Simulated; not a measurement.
# YCl3, PBE: a self-consistent calculation at fixed positions

Program: an electronic-structure code (development build), plane waves with its own PAW datasets. The system is an isolated atom, molecule or cluster in a periodic box.

## Input

Lengths are in Å, energies in eV and positions fractional. Keys for the starting density, mixing and convergence are left out.

```yaml
crystal:
  lattice:
    - [13.287049, 0.0, 0.0]
    - [0.0, 13.287049, 0.0]
    - [0.0, 0.0, 13.287049]
  atoms:
    - { symbol: "Y", position: [0.5, 0.5, 0.5] }
    - { symbol: Cl, position: [0.704599173, 0.5, 0.58405278] }
    - { symbol: Cl, position: [0.397700414, 0.677188081, 0.58405278] }
    - { symbol: Cl, position: [0.397700414, 0.322811919, 0.58405278] }
kpoints:
  mp_grid: { grid: [1, 1, 1], shift: [0.0, 0.0, 0.0] }
magnetization:
  spin_polarized: false
scf:
  occupations: { method: gaussian, width: 0.0147 }
  lower_state_search: "off"
hamiltonian:
  pseudopotentials: { kind: paw }
  xc: pbe
basis:
  ecutwfc: 420
```

## Result

- Free energy: -7091.1695 eV per cell, -1772.7924 eV per atom (its zero depends on the PAW datasets)
- Energy extrapolated to zero smearing: -7091.1695 eV per cell
- Valence electrons: 32
- k-points at the start of the run: 1
- Spin: not polarised

Electrons near each atom are the smooth valence density's integral over a sphere (radii in Å: Y 1.40, Cl 1.28). The spheres may overlap, only waves up to 11 Å⁻¹ are summed, and the values aren't ionic charges.

| Atom | Electrons |
|---|---|
| Y 1 | 8.48 |
| Cl 2 | 6.08 |
| Cl 3 | 6.07 |
| Cl 4 | 6.07 |

Long-wave Fourier components of the smooth valence density, as its integral over the cell times exp(-iG·r), in electrons:

| h k l | d, Å | Re | Im |
|---|---|---|---|
| 0 0 1 | 13.287 | -27.9 | 10.8 |
| 0 1 0 | 13.287 | -22.8 | 0.00 |
| 1 0 0 | 13.287 | -22.8 | -1.67 |
| 0 1 1 | 9.395 | 20.3 | -6.64 |
| 0 1 -1 | 9.395 | 20.3 | 6.64 |
| 1 0 1 | 9.395 | 21.1 | -5.24 |
| 1 0 -1 | 9.395 | 19.5 | 8.03 |
| 1 1 0 | 9.395 | 15.9 | -2.90 |
| 1 -1 0 | 9.395 | 15.9 | -2.90 |
| 1 1 1 | 7.671 | -13.0 | 5.87 |
| 1 1 -1 | 7.671 | -15.8 | -1.04 |
| 1 -1 1 | 7.671 | -13.0 | 5.87 |
| 1 -1 -1 | 7.671 | -15.8 | -1.04 |
| 0 0 2 | 6.644 | 18.0 | -16.6 |

This state isn't known to be the ground state.
